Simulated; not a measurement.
# LaSi6, a composed functional: a self-consistent calculation at fixed positions

Program: an electronic-structure code (development build), plane waves with its own PAW datasets. The cell is a known structure type with other elements put in, at an estimated volume. It was generated, and needn't be a real material.

## Input

Lengths are in Å, energies in eV and positions fractional. Keys for the starting density, mixing and convergence are left out.

```yaml
crystal:
  lattice:
    - [4.957631, 0.0, 0.0]
    - [0.0, 4.957631, 0.0]
    - [0.0, 0.0, 4.957631]
  atoms:
    - { symbol: La, position: [0.0, 0.0, 0.0] }
    - { symbol: Si, position: [0.5, 0.5, 0.207] }
    - { symbol: Si, position: [0.5, 0.5, 0.793] }
    - { symbol: Si, position: [0.207, 0.5, 0.5] }
    - { symbol: Si, position: [0.793, 0.5, 0.5] }
    - { symbol: Si, position: [0.5, 0.207, 0.5] }
    - { symbol: Si, position: [0.5, 0.793, 0.5] }
kpoints:
  mp_grid: { grid: [4, 4, 4], shift: [0.5, 0.5, 0.5] }
magnetization:
  spin_polarized: false
scf:
  occupations: { method: fermi_dirac }
  lower_state_search: "off"
hamiltonian:
  pseudopotentials: { kind: paw }
  xc: { exchange: pbe, correlation: lyp }
basis:
  ecutwfc: 420
```

## Result

- Free energy: -10049.5714 eV per cell, -1435.6531 eV per atom (its zero depends on the PAW datasets)
- Energy extrapolated to zero smearing: -10049.5241 eV per cell
- Valence electrons: 35
- k-points at the start of the run: 4
- Spin: not polarised

Electrons near each atom are the smooth valence density's integral over a sphere (radii in Å: La 1.40, Si 1.40). The spheres may overlap, only waves up to 11 Å⁻¹ are summed, and the values aren't ionic charges.

| Atom | Electrons |
|---|---|
| La 1 | 8.13 |
| Si 2 | 4.99 |
| Si 3 | 4.99 |
| Si 4 | 4.99 |
| Si 5 | 4.99 |
| Si 6 | 4.99 |
| Si 7 | 4.99 |

Long-wave Fourier components of the smooth valence density, as its integral over the cell times exp(-iG·r), in electrons:

| h k l | d, Å | Re | Im |
|---|---|---|---|
| 0 0 1 | 4.958 | -1.85 | 0.00 |
| 0 1 0 | 4.958 | -1.85 | 0.00 |
| 1 0 0 | 4.958 | -1.85 | 0.00 |
| 0 1 1 | 3.506 | 6.63 | 0.00 |
| 0 1 -1 | 3.506 | 6.63 | 0.00 |
| 1 0 1 | 3.506 | 6.63 | 0.00 |
| 1 0 -1 | 3.506 | 6.63 | 0.00 |
| 1 1 0 | 3.506 | 6.63 | 0.00 |
| 1 -1 0 | 3.506 | 6.63 | 0.00 |
| 1 1 1 | 2.862 | 5.11 | 0.00 |
| 1 1 -1 | 2.862 | 5.11 | 0.00 |
| 1 -1 1 | 2.862 | 5.11 | 0.00 |
| 1 -1 -1 | 2.862 | 5.11 | 0.00 |
| 0 0 2 | 2.479 | 4.33 | 0.00 |

This state isn't known to be the ground state.
